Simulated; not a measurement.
# Mn3Ge9, a composed functional: a self-consistent calculation at fixed positions

Program: an electronic-structure code (development build), plane waves with its own PAW datasets. The cell is a known structure type with other elements put in, then strained and with its atoms displaced. It was generated, and needn't be a real material.

## Input

Lengths are in Å, energies in eV and positions fractional. Keys for the starting density, mixing and convergence are left out.

```yaml
crystal:
  lattice:
    - [-0.023205, 5.421876, -0.01268]
    - [5.398023, -0.023205, -0.023152]
    - [2.71607, 2.715034, -6.750597]
  atoms:
    - { symbol: Mn, position: [0.009844, 0.99554, 0.016243] }
    - { symbol: Ge, position: [0.579411, 0.279836, 0.821832] }
    - { symbol: Ge, position: [0.705798, 0.388679, 0.209404] }
    - { symbol: Ge, position: [0.607198, 0.922486, 0.766377] }
    - { symbol: Ge, position: [0.115512, 0.392653, 0.20176] }
    - { symbol: Ge, position: [0.491983, 0.509134, 0.999572] }
    - { symbol: Ge, position: [0.790685, 0.572031, 0.450377] }
    - { symbol: Ge, position: [0.443683, 0.225247, 0.5603] }
    - { symbol: Ge, position: [0.766253, 0.972733, 0.456949] }
    - { symbol: Ge, position: [0.018081, 0.243615, 0.54312] }
    - { symbol: Mn, position: [0.348912, 0.864255, 0.270798] }
    - { symbol: Mn, position: [0.166817, 0.646804, 0.740531] }
kpoints:
  mp_grid: { grid: [4, 4, 3], shift: [0.0, 0.5, 0.5] }
magnetization:
  spin_polarized: false
scf:
  occupations: { method: cold, width: 0.1029 }
  lower_state_search: "off"
hamiltonian:
  pseudopotentials: { kind: paw }
  xc: { exchange: rpbe, correlation: lyp }
basis:
  ecutwfc: 420
```

## Result

- Free energy: -50391.0439 eV per cell, -4199.2537 eV per atom (its zero depends on the PAW datasets)
- Energy extrapolated to zero smearing: -50391.0463 eV per cell
- Valence electrons: 171
- k-points at the start of the run: 24
- Spin: not polarised

Electrons near each atom are the smooth valence density's integral over a sphere (radii in Å: Mn 1.40, Ge 1.40). The spheres may overlap, only waves up to 11 Å⁻¹ are summed, and the values aren't ionic charges.

| Atom | Electrons |
|---|---|
| Mn 1 | 14.00 |
| Ge 2 | 13.75 |
| Ge 3 | 13.54 |
| Ge 4 | 13.97 |
| Ge 5 | 13.85 |
| Ge 6 | 14.09 |
| Ge 7 | 13.71 |
| Ge 8 | 13.67 |
| Ge 9 | 13.83 |
| Ge 10 | 13.60 |
| Mn 11 | 14.01 |
| Mn 12 | 13.97 |

Long-wave Fourier components of the smooth valence density, as its integral over the cell times exp(-iG·r), in electrons:

| h k l | d, Å | Re | Im |
|---|---|---|---|
| 0 0 1 | 6.732 | -10.8 | -0.82 |
| 1 0 1 | 5.037 | -7.02 | -26.8 |
| 0 1 1 | 5.025 | -8.47 | 15.6 |
| 1 0 0 | 5.021 | -9.41 | 11.5 |
| 0 1 0 | 4.995 | -5.09 | -16.7 |
| 1 -1 0 | 3.842 | -6.00 | 0.76 |
| 1 1 1 | 3.809 | -1.34 | 0.06 |
| 0 1 2 | 3.466 | -8.30 | -6.87 |
| 1 0 2 | 3.465 | -1.64 | 5.16 |
| 1 0 -1 | 3.449 | -6.62 | 0.80 |
| 0 1 -1 | 3.437 | -6.59 | -3.23 |
| 0 0 2 | 3.366 | -0.97 | -2.45 |
| 1 -1 -1 | 3.341 | 14.0 | -0.34 |
| 1 -1 1 | 3.333 | 9.95 | -5.35 |

This state isn't known to be the ground state.
